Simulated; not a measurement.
# Hf2, PBE: a self-consistent calculation at fixed positions

Program: an electronic-structure code (development build), plane waves with its own PAW datasets. The system is an isolated atom, molecule or cluster in a periodic box.

## Input

Lengths are in Å, energies in eV and positions fractional. Keys for the starting density, mixing and convergence are left out.

```yaml
crystal:
  lattice:
    - [12.136519, 0.0, 0.0]
    - [0.0, 12.856875, 0.0]
    - [0.0, 0.0, 9.859838]
  atoms:
    - { symbol: Hf, position: [0.30683, 0.444298, 0.452501] }
    - { symbol: Hf, position: [0.110638, 0.241476, 0.518081] }
kpoints:
  mp_grid: { grid: [1, 1, 1], shift: [0.0, 0.0, 0.0] }
magnetization:
  spin_polarized: false
scf:
  occupations: { method: fermi_dirac }
  lower_state_search: "off"
hamiltonian:
  pseudopotentials: { kind: paw }
  xc: pbe
basis:
  ecutwfc: 420
```

## Result

- Free energy: -31430.7004 eV per cell, -15715.3502 eV per atom (its zero depends on the PAW datasets)
- Energy extrapolated to zero smearing: -31430.3892 eV per cell
- Valence electrons: 52
- k-points at the start of the run: 1
- Spin: not polarised

Electrons near each atom are the smooth valence density's integral over a sphere (radii in Å: Hf 1.40). The spheres may overlap, only waves up to 11 Å⁻¹ are summed, and the values aren't ionic charges.

| Atom | Electrons |
|---|---|
| Hf 1 | 23.61 |
| Hf 2 | 23.61 |

Long-wave Fourier components of the smooth valence density, as its integral over the cell times exp(-iG·r), in electrons:

| h k l | d, Å | Re | Im |
|---|---|---|---|
| 0 1 0 | 12.857 | -22.4 | -33.9 |
| 1 0 0 | 12.136 | 10.5 | -39.7 |
| 0 0 1 | 9.860 | -48.2 | -4.47 |
| 1 1 0 | 8.825 | -14.7 | 4.93 |
| 1 -1 0 | 8.825 | 32.5 | 36.5 |
| 0 1 1 | 7.824 | 20.6 | 38.6 |
| 0 1 -1 | 7.824 | 20.1 | 25.0 |
| 1 0 1 | 7.653 | -15.2 | 41.3 |
| 1 0 -1 | 7.653 | -5.44 | 32.3 |
| 1 1 1 | 6.576 | 22.9 | -5.40 |
| 1 1 -1 | 6.576 | 4.98 | -2.20 |
| 1 -1 1 | 6.576 | -27.0 | -36.7 |
| 1 -1 -1 | 6.576 | -33.6 | -31.3 |
| 0 2 0 | 6.428 | -5.41 | 12.7 |

This state isn't known to be the ground state.
